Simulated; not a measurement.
# Al6Zr2, a composed functional: a self-consistent calculation at fixed positions

Program: an electronic-structure code (development build), plane waves with its own PAW datasets. The cell matches entry 2100751 of the Crystallography Open Database, at 1.046 times its volume per atom.

## Input

Lengths are in Å, energies in eV and positions fractional. Keys for the starting density, mixing and convergence are left out.

```yaml
crystal:
  lattice:
    - [-2.03000993, 2.03000993, 8.77270062]
    - [2.03000993, -2.03000993, 8.77270062]
    - [2.03000993, 2.03000993, -8.77270062]
  atoms:
    - { symbol: Al, position: [0.5, 0.0, 0.5] }
    - { symbol: Al, position: [0.0, 0.5, 0.5] }
    - { symbol: Al, position: [0.75, 0.25, 0.5] }
    - { symbol: Al, position: [0.25, 0.75, 0.5] }
    - { symbol: Al, position: [0.37498, 0.37498, 0.0] }
    - { symbol: Al, position: [0.62502, 0.62502, 0.0] }
    - { symbol: Zr, position: [0.11886, 0.11886, 0.0] }
    - { symbol: Zr, position: [0.88114, 0.88114, 0.0] }
kpoints:
  mp_grid: { grid: [5, 5, 6], shift: [0.0, 0.0, 0.5] }
magnetization:
  spin_polarized: false
scf:
  occupations: { method: fermi_dirac }
  lower_state_search: "off"
hamiltonian:
  pseudopotentials: { kind: paw }
  xc: { exchange: slater, correlation: vwn5 }
basis:
  ecutwfc: 420
```

## Result

- Free energy: -11237.6611 eV per cell, -1404.7076 eV per atom (its zero depends on the PAW datasets)
- Energy extrapolated to zero smearing: -11237.6284 eV per cell
- Valence electrons: 42
- k-points at the start of the run: 45
- Spin: not polarised

Electrons near each atom are the smooth valence density's integral over a sphere (radii in Å: Al 1.40, Zr 1.40). The spheres may overlap, only waves up to 11 Å⁻¹ are summed, and the values aren't ionic charges.

| Atom | Electrons |
|---|---|
| Al 1 | 2.19 |
| Al 2 | 2.19 |
| Al 3 | 2.07 |
| Al 4 | 2.07 |
| Al 5 | 2.16 |
| Al 6 | 2.16 |
| Zr 7 | 10.17 |
| Zr 8 | 10.17 |

Long-wave Fourier components of the smooth valence density, as its integral over the cell times exp(-iG·r), in electrons:

| h k l | d, Å | Re | Im |
|---|---|---|---|
| 1 1 -1 | 8.773 | 1.67 | 0.00 |
| 2 2 -2 | 4.386 | -13.8 | 0.00 |
| 0 1 0 | 3.955 | 9.79 | 0.00 |
| 0 1 -1 | 3.955 | 9.79 | 0.00 |
| 1 0 0 | 3.955 | 9.79 | 0.00 |
| 1 0 -1 | 3.955 | 9.79 | 0.00 |
| 1 2 -2 | 3.335 | -7.17 | 0.00 |
| 1 2 -1 | 3.335 | -7.18 | 0.00 |
| 2 1 -2 | 3.335 | -7.17 | 0.00 |
| 2 1 -1 | 3.335 | -7.18 | 0.00 |
| 3 3 -3 | 2.924 | -2.67 | 0.00 |
| 0 0 1 | 2.871 | 10.3 | 0.00 |
| 1 -1 0 | 2.871 | 10.3 | 0.00 |
| 0 2 -1 | 2.728 | 0.76 | 0.00 |

This state isn't known to be the ground state.
